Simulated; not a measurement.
# SiCo2Mn, r2SCAN +U with spin-orbit coupling: a self-consistent calculation at fixed positions

Program: an electronic-structure code (development build), plane waves with its own PAW datasets. The cell is strained, with displaced atoms. It was generated, and needn't be a real material.

## Input

Lengths are in Å, energies in eV and positions fractional. Keys for the starting density, mixing and convergence are left out.

```yaml
crystal:
  lattice:
    - [0.02392, 2.867188, 2.812927]
    - [2.879983, 0.015083, 2.821763]
    - [2.83519, 2.831232, 0.059876]
  atoms:
    - { symbol: Si, position: [0.509711, 0.502528, 0.53278] }
    - { symbol: Co, position: [0.23407, 0.228302, 0.274611], spin: 3, spin_axis: [0.45511, 0.84637, 0.27665] }
    - { symbol: Co, position: [0.798026, 0.724395, 0.739791], spin: 3, spin_axis: [0.45511, 0.84637, 0.27665] }
    - { symbol: Mn, position: [0.000553, 0.965265, 0.002805], spin: 4.5, spin_axis: [0.45511, 0.84637, 0.27665] }
kpoints:
  mp_grid: { grid: [6, 6, 6], shift: [0.5, 0.5, 0.0] }
magnetization:
  noncollinear: true
  spin_orbit: true
scf:
  occupations: { method: fermi_dirac }
hamiltonian:
  pseudopotentials: { kind: paw_fr }
  xc: r2scan
  hubbard:
    projectors: all-electron-ortho-atomic
    sites: [{ species: Mn, l: d, u_eff: 4.61 }]
basis:
  ecutwfc: 500
```

## Result

- Free energy: -14801.4240 eV per cell, -3700.3560 eV per atom (its zero depends on the PAW datasets)
- Energy extrapolated to zero smearing: -14801.4003 eV per cell
- Valence electrons: 53
- k-points at the start of the run: 216
- Spin: spinor wavefunctions
- Total spin moment of the cell: about (2.4, 4.4, 1.4) μB

Electrons near each atom are the smooth valence density's integral over a sphere (radii in Å: Si 1.40, Co 1.39, Mn 1.40). The spheres may overlap, only waves up to 11 Å⁻¹ are summed, and the values aren't ionic charges. The spin moments are the program's own, under a smooth weight round each atom that overlaps its neighbours', so an atom can show some of a neighbour's spin and they needn't add up to the total.

| Atom | Electrons | Spin moment (x, y, z), μB |
|---|---|---|
| Si 1 | 3.88 | -0.04, -0.07, -0.02 |
| Co 2 | 17.18 | 0.34, 0.64, 0.21 |
| Co 3 | 17.17 | 0.35, 0.65, 0.21 |
| Mn 4 | 14.81 | 1.70, 3.17, 1.04 |

Eigenvalues of the Hubbard occupation matrices (spin and orbital together):

- Mn 4 3d: 0.08 0.08 0.15 0.18 0.19 0.96 0.96 0.97 0.98 0.98

Long-wave Fourier components of the smooth valence density, as the integral over the cell of the density times exp(-iG·r), in electrons:

| h k l | d, Å | Re | Im |
|---|---|---|---|
| 1 1 1 | 3.300 | 7.31 | 2.55 |
| 0 1 0 | 3.276 | 8.98 | 2.35 |
| 1 0 0 | 3.262 | 14.8 | -0.49 |
| 0 0 1 | 3.207 | 6.65 | 0.21 |
| 0 1 1 | 2.845 | -13.6 | -0.76 |
| 1 0 1 | 2.841 | -13.3 | 3.11 |
| 1 1 0 | 2.786 | -13.3 | 0.90 |
| 1 -1 0 | 2.018 | 25.6 | -6.31 |
| 1 2 1 | 2.015 | 25.9 | 5.93 |
| 2 1 1 | 2.008 | 25.7 | -0.36 |
| 1 1 2 | 2.003 | 26.5 | 0.51 |
| 0 1 -1 | 1.972 | 25.6 | 5.34 |
| 1 0 -1 | 1.967 | 25.2 | -0.90 |
| 0 2 1 | 1.724 | 8.17 | 3.14 |

This state isn't known to be the ground state.
